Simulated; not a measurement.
# I3CsSi, BLYP: a self-consistent calculation at fixed positions

Program: an electronic-structure code (development build), plane waves with its own PAW datasets. The cell is a known structure type with other elements put in, at an estimated volume. It was generated, and needn't be a real material.

## Input

Lengths are in Å, energies in eV and positions fractional. Keys for the starting density, mixing and convergence are left out.

```yaml
crystal:
  lattice:
    - [4.196364, 2.422767, 3.55121]
    - [-4.196364, 2.422767, 3.55121]
    - [0.0, -4.845544, 3.55121]
  atoms:
    - { symbol: I, position: [0.50693, 0.99874, 0.50693] }
    - { symbol: I, position: [0.50693, 0.50693, 0.99874] }
    - { symbol: I, position: [0.99874, 0.50693, 0.50693] }
    - { symbol: Cs, position: [0.01, 0.01, 0.01] }
    - { symbol: Si, position: [0.53943, 0.53943, 0.53943] }
kpoints:
  mp_grid: { grid: [3, 3, 3], shift: [0.0, 0.0, 0.0] }
magnetization:
  spin_polarized: false
scf:
  occupations: { method: fermi_dirac, width: 0.1359 }
  lower_state_search: "off"
hamiltonian:
  pseudopotentials: { kind: paw }
  xc: blyp
basis:
  ecutwfc: 420
```

## Result

- Free energy: -28924.7837 eV per cell, -5784.9567 eV per atom (its zero depends on the PAW datasets)
- Energy extrapolated to zero smearing: -28924.7837 eV per cell
- Valence electrons: 64
- k-points at the start of the run: 6
- Spin: not polarised

Electrons near each atom are the smooth valence density's integral over a sphere (radii in Å: I 1.40, Cs 1.40, Si 1.40). The spheres may overlap, only waves up to 11 Å⁻¹ are summed, and the values aren't ionic charges.

| Atom | Electrons |
|---|---|
| I 1 | 15.10 |
| I 2 | 15.10 |
| I 3 | 15.10 |
| Cs 4 | 6.65 |
| Si 5 | 2.83 |

Long-wave Fourier components of the smooth valence density, as its integral over the cell times exp(-iG·r), in electrons:

| h k l | d, Å | Re | Im |
|---|---|---|---|
| 0 1 0 | 6.004 | -10.9 | 1.66 |
| 0 0 1 | 6.004 | -10.9 | 1.66 |
| 1 0 0 | 6.004 | -10.9 | 1.66 |
| 1 1 0 | 4.296 | -6.28 | -1.77 |
| 0 1 1 | 4.296 | -6.28 | -1.77 |
| 1 0 1 | 4.296 | -6.28 | -1.77 |
| 0 1 -1 | 4.196 | -5.99 | 0.00 |
| 1 0 -1 | 4.196 | -5.99 | 0.00 |
| 1 -1 0 | 4.196 | -5.99 | 0.00 |
| 1 1 1 | 3.551 | 37.3 | -2.50 |
| 1 1 -1 | 3.439 | 36.3 | -0.79 |
| 1 -1 1 | 3.439 | 36.3 | -0.79 |
| 1 -1 -1 | 3.439 | 36.3 | 0.79 |
| 0 2 0 | 3.002 | 34.2 | -2.39 |

This state isn't known to be the ground state.
